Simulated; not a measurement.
# BrH5, r2SCAN: a self-consistent calculation at fixed positions

Program: an electronic-structure code (development build), plane waves with its own PAW datasets. The system is an isolated atom, molecule or cluster in a periodic box.

## Input

Lengths are in Å, energies in eV and positions fractional. Keys for the starting density, mixing and convergence are left out.

```yaml
crystal:
  lattice:
    - [12.175541, 0.0, 0.0]
    - [0.0, 12.175541, 0.0]
    - [0.0, 0.0, 12.175541]
  atoms:
    - { symbol: Br, position: [0.5, 0.5, 0.5] }
    - { symbol: H, position: [0.616639595, 0.5, 0.5] }
    - { symbol: H, position: [0.441680202, 0.601012853, 0.5] }
    - { symbol: H, position: [0.441680202, 0.398987147, 0.5] }
    - { symbol: H, position: [0.5, 0.5, 0.616639595] }
    - { symbol: H, position: [0.5, 0.5, 0.383360405] }
kpoints:
  mp_grid: { grid: [1, 1, 1], shift: [0.0, 0.0, 0.0] }
magnetization:
  spin_polarized: false
scf:
  occupations: { method: fermi_dirac, width: 0.0391 }
  lower_state_search: "off"
hamiltonian:
  pseudopotentials: { kind: paw }
  xc: r2scan
basis:
  ecutwfc: 500
```

## Result

- Free energy: -2859.5830 eV per cell, -476.5972 eV per atom (its zero depends on the PAW datasets)
- Energy extrapolated to zero smearing: -2859.5830 eV per cell
- Valence electrons: 12
- k-points at the start of the run: 1
- Spin: not polarised

Electrons near each atom are the smooth valence density's integral over a sphere (radii in Å: Br 1.40, H 0.66). The spheres may overlap, only waves up to 11 Å⁻¹ are summed, and the values aren't ionic charges.

| Atom | Electrons |
|---|---|
| Br 1 | 7.22 |
| H 2 | 0.75 |
| H 3 | 0.75 |
| H 4 | 0.75 |
| H 5 | 0.83 |
| H 6 | 0.83 |

Long-wave Fourier components of the smooth valence density, as its integral over the cell times exp(-iG·r), in electrons:

| h k l | d, Å | Re | Im |
|---|---|---|---|
| 0 0 1 | 12.175 | -10.8 | 0.00 |
| 0 1 0 | 12.175 | -11.0 | 0.00 |
| 1 0 0 | 12.175 | -11.0 | -0.06 |
| 0 1 1 | 8.609 | 9.83 | 0.00 |
| 0 1 -1 | 8.609 | 9.83 | 0.00 |
| 1 0 1 | 8.609 | 9.83 | 0.05 |
| 1 0 -1 | 8.609 | 9.83 | 0.05 |
| 1 1 0 | 8.609 | 10.1 | -0.11 |
| 1 -1 0 | 8.609 | 10.1 | -0.11 |
| 1 1 1 | 7.030 | -9.01 | 0.10 |
| 1 1 -1 | 7.030 | -9.01 | 0.10 |
| 1 -1 1 | 7.030 | -9.01 | 0.10 |
| 1 -1 -1 | 7.030 | -9.01 | 0.10 |
| 0 0 2 | 6.088 | 7.91 | 0.00 |

This state isn't known to be the ground state.
